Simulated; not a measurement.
# NaBiH3, Hartree-Fock: a self-consistent calculation at fixed positions

Program: an electronic-structure code (development build), plane waves with its own PAW datasets. The cell is a known structure type with other elements put in, at an estimated volume. It was generated, and needn't be a real material.

## Input

Lengths are in Å, energies in eV and positions fractional. Keys for the starting density, mixing and convergence are left out.

```yaml
crystal:
  lattice:
    - [3.795444, 0.0, 0.0]
    - [0.0, 3.795444, 0.0]
    - [0.0, 0.0, 3.795444]
  atoms:
    - { symbol: Na, position: [0.5, 0.5, 0.5] }
    - { symbol: Bi, position: [0.0, 0.0, 0.0] }
    - { symbol: H, position: [0.0, 0.0, 0.5] }
    - { symbol: H, position: [0.5, 0.0, 0.0] }
    - { symbol: H, position: [0.0, 0.5, 0.0] }
kpoints:
  mp_grid: { grid: [3, 3, 3], shift: [0, 0, 0] }
magnetization:
  spin_polarized: false
scf:
  occupations: { method: gaussian, width: 0.0873 }
hamiltonian:
  pseudopotentials: { kind: paw }
  xc: hf
basis:
  ecutwfc: 420
```

## Result

The hybrid ran on the mesh above. Its free energy and density were then corrected to a 5×5×5 mesh, by adding the change that a PBE run showed between the two meshes.

- Free energy: -13777.0882 eV per cell, -2755.4176 eV per atom (its zero depends on the PAW datasets)
- Valence electrons: 27
- k-points at the start of the run: 4
- Spin: not polarised

Electrons near each atom are the smooth valence density's integral over a sphere (radii in Å: Na 1.40, Bi 1.40, H 0.66). The spheres may overlap, only waves up to 11 Å⁻¹ are summed, and the values aren't ionic charges.

| Atom | Electrons |
|---|---|
| Na 1 | 8.27 |
| Bi 2 | 13.29 |
| H 3 | 0.74 |
| H 4 | 0.74 |
| H 5 | 0.74 |

Long-wave Fourier components of the smooth valence density, as its integral over the cell times exp(-iG·r), in electrons:

| h k l | d, Å | Re | Im |
|---|---|---|---|
| 0 0 1 | 3.795 | 3.49 | 0.00 |
| 0 1 0 | 3.795 | 3.49 | 0.00 |
| 1 0 0 | 3.795 | 3.49 | 0.00 |
| 0 1 1 | 2.684 | 12.6 | 0.00 |
| 0 1 -1 | 2.684 | 12.6 | 0.00 |
| 1 0 1 | 2.684 | 12.6 | 0.00 |
| 1 0 -1 | 2.684 | 12.6 | 0.00 |
| 1 1 0 | 2.684 | 12.6 | 0.00 |
| 1 -1 0 | 2.684 | 12.6 | 0.00 |
| 1 1 1 | 2.191 | -2.21 | 0.00 |
| 1 1 -1 | 2.191 | -2.21 | 0.00 |
| 1 -1 1 | 2.191 | -2.21 | 0.00 |
| 1 -1 -1 | 2.191 | -2.21 | 0.00 |
| 0 0 2 | 1.898 | 10.5 | 0.00 |

This state isn't known to be the ground state.
